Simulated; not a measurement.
# Bi2P2O8, r2SCAN: a self-consistent calculation at fixed positions

Program: an electronic-structure code (development build), plane waves with its own PAW datasets. The cell is strained, with displaced atoms. It was generated, and needn't be a real material.

## Input

Lengths are in Å, energies in eV and positions fractional. Keys for the starting density, mixing and convergence are left out.

```yaml
crystal:
  lattice:
    - [4.709516, 0.045588, 0.033618]
    - [0.065954, 7.21768, -0.029953]
    - [-0.466543, -0.02469, 4.854527]
  atoms:
    - { symbol: Bi, position: [0.131136, 0.015052, 0.171385] }
    - { symbol: Bi, position: [0.876079, 0.5202, 0.80383] }
    - { symbol: P, position: [0.306181, 0.4907, 0.317629] }
    - { symbol: P, position: [0.696775, 0.001982, 0.66622] }
    - { symbol: O, position: [0.193609, 0.335672, 0.118908] }
    - { symbol: O, position: [0.76306, 0.85892, 0.855062] }
    - { symbol: O, position: [0.099766, 0.670704, 0.253042] }
    - { symbol: O, position: [0.911594, 0.191484, 0.746945] }
    - { symbol: O, position: [0.631488, 0.600739, 0.286624] }
    - { symbol: O, position: [0.400227, 0.06384, 0.722774] }
    - { symbol: O, position: [0.31968, 0.469772, 0.611883] }
    - { symbol: O, position: [0.716108, 0.949456, 0.36667] }
kpoints:
  mp_grid: { grid: [4, 3, 4], shift: [0.5, 0.5, 0.0] }
magnetization:
  spin_polarized: false
scf:
  occupations: { method: fermi_dirac, width: 0.0105 }
  lower_state_search: "off"
hamiltonian:
  pseudopotentials: { kind: paw }
  xc: r2scan
basis:
  ecutwfc: 500
```

## Result

- Free energy: -30887.9369 eV per cell, -2573.9947 eV per atom (its zero depends on the PAW datasets)
- Energy extrapolated to zero smearing: -30887.9369 eV per cell
- Valence electrons: 88
- k-points at the start of the run: 24
- Spin: not polarised

Electrons near each atom are the smooth valence density's integral over a sphere (radii in Å: Bi 1.40, P 1.39, O 0.95). The spheres may overlap, only waves up to 11 Å⁻¹ are summed, and the values aren't ionic charges.

| Atom | Electrons |
|---|---|
| Bi 1 | 12.38 |
| Bi 2 | 12.38 |
| P 3 | 9.07 |
| P 4 | 10.10 |
| O 5 | 5.91 |
| O 6 | 6.07 |
| O 7 | 5.81 |
| O 8 | 5.73 |
| O 9 | 5.63 |
| O 10 | 5.91 |
| O 11 | 6.01 |
| O 12 | 5.92 |

Long-wave Fourier components of the smooth valence density, as its integral over the cell times exp(-iG·r), in electrons:

| h k l | d, Å | Re | Im |
|---|---|---|---|
| 0 1 0 | 7.216 | 0.53 | 1.25 |
| 0 0 1 | 4.858 | 3.25 | 0.74 |
| 1 0 0 | 4.691 | 12.8 | 0.91 |
| 0 1 -1 | 4.046 | -6.13 | 1.47 |
| 0 1 1 | 4.014 | 10.1 | -4.29 |
| 1 1 0 | 3.966 | -11.8 | 0.52 |
| 1 -1 0 | 3.901 | 9.20 | 3.84 |
| 0 2 0 | 3.608 | 25.9 | -5.73 |
| 1 0 -1 | 3.534 | 25.6 | -0.45 |
| 1 0 1 | 3.234 | -3.49 | -2.77 |
| 1 1 -1 | 3.199 | -4.97 | 1.95 |
| 1 -1 -1 | 3.150 | 3.55 | 5.13 |
| 1 1 1 | 2.959 | -2.78 | -17.7 |
| 1 -1 1 | 2.944 | 1.82 | -17.8 |

This state isn't known to be the ground state.
